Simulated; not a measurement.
# Cu4Yb2Pd2, r2SCAN: a self-consistent calculation at fixed positions

Program: an electronic-structure code (development build), plane waves with its own PAW datasets. The cell is a known structure type with other elements put in, at an estimated volume. It was generated, and needn't be a real material.

## Input

Lengths are in Å, energies in eV and positions fractional. Keys for the starting density, mixing and convergence are left out.

```yaml
crystal:
  lattice:
    - [3.97912221, 0.0, 0.0]
    - [1.9895606, -4.98559565, 0.0]
    - [0.0, 0.0, -6.64146428]
  atoms:
    - { symbol: Cu, position: [0.14024, 0.71952, 0.95517], spin: 1.0 }
    - { symbol: Cu, position: [0.85976, 0.28048, 0.45517], spin: -1.0 }
    - { symbol: Cu, position: [0.85976, 0.28048, 0.04483], spin: 1.0 }
    - { symbol: Cu, position: [0.14024, 0.71952, 0.54483], spin: -1.0 }
    - { symbol: Yb, position: [0.42899, 0.14202, 0.75], spin: 1.0 }
    - { symbol: Yb, position: [0.57101, 0.85798, 0.25], spin: -1.0 }
    - { symbol: Pd, position: [0.70228, 0.59544, 0.75], spin: 1.0 }
    - { symbol: Pd, position: [0.29772, 0.40456, 0.25], spin: -1.0 }
kpoints:
  mp_grid: { grid: [5, 4, 3], shift: [0.5, 0.5, 0.5] }
magnetization:
  spin_polarized: true
scf:
  occupations: { method: fermi_dirac }
hamiltonian:
  pseudopotentials: { kind: paw }
  xc: r2scan
basis:
  ecutwfc: 500
```

## Result

- Free energy: -68110.4678 eV per cell, -8513.8085 eV per atom (its zero depends on the PAW datasets)
- Energy extrapolated to zero smearing: -68110.3233 eV per cell
- Valence electrons: 160
- k-points at the start of the run: 30
- Spin: collinear
- Total spin moment of the cell: about 0.0 μB

Electrons near each atom are the smooth valence density's integral over a sphere (radii in Å: Cu 1.40, Yb 1.40, Pd 1.40). The spheres may overlap, only waves up to 11 Å⁻¹ are summed, and the values aren't ionic charges. The spin moments are the program's own, from other spheres that don't overlap.

| Atom | Electrons | Spin moment, μB |
|---|---|---|
| Cu 1 | 18.69 | 0.00 |
| Cu 2 | 18.69 | 0.00 |
| Cu 3 | 18.69 | 0.00 |
| Cu 4 | 18.69 | 0.00 |
| Yb 5 | 22.10 | 0.19 |
| Yb 6 | 22.10 | -0.19 |
| Pd 7 | 17.63 | 0.00 |
| Pd 8 | 17.63 | 0.00 |

Long-wave Fourier components of the smooth valence density, as its integral over the cell times exp(-iG·r), in electrons:

| h k l | d, Å | Re | Im |
|---|---|---|---|
| 0 1 0 | 4.986 | -12.6 | 0.00 |
| 0 1 1 | 3.987 | -4.05 | 0.00 |
| 0 1 -1 | 3.987 | 4.05 | 0.00 |
| 1 0 0 | 3.696 | -0.58 | 0.00 |
| 1 1 0 | 3.696 | -0.58 | 0.00 |
| 0 0 2 | 3.321 | -8.36 | 0.00 |
| 1 0 1 | 3.229 | 4.09 | 0.00 |
| 1 0 -1 | 3.229 | -4.09 | 0.00 |
| 1 1 1 | 3.229 | -4.09 | 0.00 |
| 1 1 -1 | 3.229 | 4.09 | 0.00 |
| 0 1 2 | 2.764 | -10.7 | 0.00 |
| 0 1 -2 | 2.764 | -10.7 | 0.00 |
| 1 -1 0 | 2.551 | -38.1 | 0.00 |
| 1 2 0 | 2.551 | -38.1 | 0.00 |

This state isn't known to be the ground state.
